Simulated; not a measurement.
# Nb2Cu2, revPBE: a self-consistent calculation at fixed positions

Program: an electronic-structure code (development build), plane waves with its own PAW datasets. The cell is a known structure type with other elements put in, then strained and with its atoms displaced. It was generated, and needn't be a real material.

## Input

Lengths are in Å, energies in eV and positions fractional. Keys for the starting density, mixing and convergence are left out.

```yaml
crystal:
  lattice:
    - [4.892433, -0.003492, -0.030237]
    - [-0.003076, 4.345178, -0.038296]
    - [-0.444678, -0.0263, 2.961827]
  atoms:
    - { symbol: Nb, position: [0.284728, 0.249468, 0.575762] }
    - { symbol: Nb, position: [0.742164, 0.756431, 0.462262] }
    - { symbol: Cu, position: [0.831522, 0.236172, 0.971209] }
    - { symbol: Cu, position: [0.181106, 0.727367, 0.018758] }
kpoints:
  mp_grid: { grid: [4, 4, 6], shift: [0.0, 0.0, 0.5] }
magnetization:
  spin_polarized: false
scf:
  occupations: { method: fermi_dirac }
  lower_state_search: "off"
hamiltonian:
  pseudopotentials: { kind: paw }
  xc: revpbe
basis:
  ecutwfc: 420
```

## Result

- Free energy: -22371.1745 eV per cell, -5592.7936 eV per atom (its zero depends on the PAW datasets)
- Energy extrapolated to zero smearing: -22371.1271 eV per cell
- Valence electrons: 64
- k-points at the start of the run: 48
- Spin: not polarised

Electrons near each atom are the smooth valence density's integral over a sphere (radii in Å: Nb 1.40, Cu 1.40). The spheres may overlap, only waves up to 11 Å⁻¹ are summed, and the values aren't ionic charges.

| Atom | Electrons |
|---|---|
| Nb 1 | 11.30 |
| Nb 2 | 11.32 |
| Cu 3 | 18.87 |
| Cu 4 | 18.88 |

Long-wave Fourier components of the smooth valence density, as its integral over the cell times exp(-iG·r), in electrons:

| h k l | d, Å | Re | Im |
|---|---|---|---|
| 1 0 0 | 4.834 | 12.8 | -0.39 |
| 0 1 0 | 4.345 | -0.50 | -0.11 |
| 1 -1 0 | 3.238 | -12.4 | 3.24 |
| 1 1 0 | 3.225 | 11.8 | 3.50 |
| 0 0 1 | 2.959 | 16.3 | 2.41 |
| 1 0 -1 | 2.717 | 13.4 | -1.25 |
| 0 1 -1 | 2.466 | -8.41 | -0.77 |
| 0 1 1 | 2.425 | 6.40 | 0.00 |
| 2 0 0 | 2.417 | -24.8 | 2.84 |
| 1 0 1 | 2.366 | 12.6 | -0.98 |
| 1 1 -1 | 2.319 | 29.2 | 1.02 |
| 1 -1 -1 | 2.289 | -29.4 | 3.35 |
| 0 2 0 | 2.172 | -32.0 | -5.15 |
| 2 -1 0 | 2.116 | -20.7 | 3.97 |

This state isn't known to be the ground state.
